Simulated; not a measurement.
# Ca4Au4Pb2, PBE: a self-consistent calculation at fixed positions

Program: an electronic-structure code (development build), plane waves with its own PAW datasets. The cell is a slab in vacuum. It was generated, and needn't be a real material.

## Input

Lengths are in Å, energies in eV and positions fractional. Keys for the starting density, mixing and convergence are left out.

```yaml
crystal:
  lattice:
    - [3.748196, 0.0, 0.0]
    - [0.570466, -8.342305, 0.0]
    - [0.0, 0.0, 23.91889097]
  atoms:
    - { symbol: Ca, position: [0.507578, 0.687329, 0.47822453] }
    - { symbol: Ca, position: [0.498504, 0.170615, 0.52722913] }
    - { symbol: Ca, position: [0.495996, 0.330852, 0.35536765] }
    - { symbol: Ca, position: [0.490022, 0.815372, 0.64463235] }
    - { symbol: Au, position: [0.009159, 0.100043, 0.63223723] }
    - { symbol: Au, position: [0.972573, 0.623595, 0.37928617] }
    - { symbol: Au, position: [0.983812, 0.863035, 0.54436415] }
    - { symbol: Au, position: [0.999488, 0.371643, 0.45888291] }
    - { symbol: Pb, position: [0.016787, 0.011121, 0.41076584] }
    - { symbol: Pb, position: [0.983026, 0.486671, 0.58886365] }
kpoints:
  mp_grid: { grid: [5, 2, 1], shift: [0.0, 0.0, 0.0] }
magnetization:
  spin_polarized: false
scf:
  occupations: { method: fermi_dirac }
  lower_state_search: "off"
hamiltonian:
  pseudopotentials: { kind: paw }
  xc: pbe
efield:
  axis: 3
  dipole_correction: true
basis:
  ecutwfc: 420
```

## Result

- Free energy: -83681.2631 eV per cell, -8368.1263 eV per atom (its zero depends on the PAW datasets)
- Energy extrapolated to zero smearing: -83681.1709 eV per cell
- Valence electrons: 144
- k-points at the start of the run: 6
- Spin: not polarised

Electrons near each atom are the smooth valence density's integral over a sphere (radii in Å: Ca 1.40, Au 1.40, Pb 1.40). The spheres may overlap, only waves up to 11 Å⁻¹ are summed, and the values aren't ionic charges.

| Atom | Electrons |
|---|---|
| Ca 1 | 8.48 |
| Ca 2 | 8.43 |
| Ca 3 | 8.38 |
| Ca 4 | 8.41 |
| Au 5 | 17.76 |
| Au 6 | 17.77 |
| Au 7 | 17.87 |
| Au 8 | 17.83 |
| Pb 9 | 11.95 |
| Pb 10 | 11.95 |

Long-wave Fourier components of the smooth valence density, as its integral over the cell times exp(-iG·r), in electrons:

| h k l | d, Å | Re | Im |
|---|---|---|---|
| 0 0 1 | 23.919 | -118 | 1.64 |
| 0 0 2 | 11.959 | 56.2 | -1.18 |
| 0 1 0 | 8.342 | 1.11 | 1.50 |
| 0 0 3 | 7.973 | 4.12 | -1.22 |
| 0 1 1 | 7.877 | -0.57 | 17.9 |
| 0 1 -1 | 7.877 | 0.40 | -21.0 |
| 0 1 2 | 6.842 | -1.07 | -24.3 |
| 0 1 -2 | 6.842 | -2.86 | 27.3 |
| 0 0 4 | 5.980 | -32.9 | 3.20 |
| 0 1 3 | 5.764 | 0.43 | 15.8 |
| 0 1 -3 | 5.764 | 5.39 | -17.1 |
| 0 1 4 | 4.860 | 5.23 | -2.26 |
| 0 1 -4 | 4.860 | -8.36 | 0.48 |
| 0 0 5 | 4.784 | 25.6 | -2.39 |

This state isn't known to be the ground state.
